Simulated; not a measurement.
# In4As4Ca2, r2SCAN: a self-consistent calculation at fixed positions

Program: an electronic-structure code (development build), plane waves with its own PAW datasets. The cell is a slab in vacuum. It was generated, and needn't be a real material.

## Input

Lengths are in Å, energies in eV and positions fractional. Keys for the starting density, mixing and convergence are left out.

```yaml
crystal:
  lattice:
    - [4.149054, 0.0, 0.0]
    - [-0.064352, -18.084336, 0.0]
    - [0.0, 0.0, 19.48856641]
  atoms:
    - { symbol: In, position: [0.096548, 0.171129, 0.50149864] }
    - { symbol: In, position: [0.599754, 0.674144, 0.43652834] }
    - { symbol: In, position: [0.09604, 0.328422, 0.49469729] }
    - { symbol: In, position: [0.578469, 0.82863, 0.43615317] }
    - { symbol: As, position: [0.074139, 0.599626, 0.49932933] }
    - { symbol: As, position: [0.591554, 0.101407, 0.43916514] }
    - { symbol: As, position: [0.076343, 0.893226, 0.50060481] }
    - { symbol: As, position: [0.579156, 0.39639, 0.43620609] }
    - { symbol: Ca, position: [0.606787, 0.998602, 0.56245316] }
    - { symbol: Ca, position: [0.594152, 0.496481, 0.56384683] }
kpoints:
  mp_grid: { grid: [4, 1, 1], shift: [0.5, 0.5, 0.0] }
magnetization:
  spin_polarized: false
scf:
  occupations: { method: cold, width: 0.0246 }
  lower_state_search: "off"
hamiltonian:
  pseudopotentials: { kind: paw }
  xc: r2scan
efield:
  axis: 3
  dipole_correction: true
basis:
  ecutwfc: 500
```

## Result

- Free energy: -45547.3226 eV per cell, -4554.7323 eV per atom (its zero depends on the PAW datasets)
- Energy extrapolated to zero smearing: -45547.3228 eV per cell
- Valence electrons: 132
- k-points at the start of the run: 2
- Spin: not polarised

Electrons near each atom are the smooth valence density's integral over a sphere (radii in Å: In 1.40, As 1.40, Ca 1.40). The spheres may overlap, only waves up to 11 Å⁻¹ are summed, and the values aren't ionic charges.

| Atom | Electrons |
|---|---|
| In 1 | 11.39 |
| In 2 | 11.32 |
| In 3 | 11.42 |
| In 4 | 11.36 |
| As 5 | 13.95 |
| As 6 | 13.85 |
| As 7 | 13.99 |
| As 8 | 13.88 |
| Ca 9 | 8.31 |
| Ca 10 | 8.31 |

Long-wave Fourier components of the smooth valence density, as the integral over the cell of the density times exp(-iG·r), in electrons:

| h k l | d, Å | Re | Im |
|---|---|---|---|
| 0 0 1 | 19.489 | -124 | -14.2 |
| 0 1 0 | 18.084 | -0.06 | 0.01 |
| 0 1 1 | 13.256 | 1.49 | 0.68 |
| 0 1 -1 | 13.256 | -1.56 | 0.01 |
| 0 0 2 | 9.744 | 104 | 25.4 |
| 0 2 0 | 9.042 | 6.70 | 1.18 |
| 0 1 2 | 8.578 | -2.22 | -1.88 |
| 0 1 -2 | 8.578 | 2.75 | -0.64 |
| 0 2 1 | 8.202 | -5.31 | 7.78 |
| 0 2 -1 | 8.202 | -6.32 | -9.75 |
| 0 2 2 | 6.628 | 2.55 | -15.0 |
| 0 2 -2 | 6.628 | 4.27 | 16.0 |
| 0 0 3 | 6.496 | -75.5 | -31.4 |
| 0 1 3 | 6.114 | 2.10 | 3.17 |

This state isn't known to be the ground state.
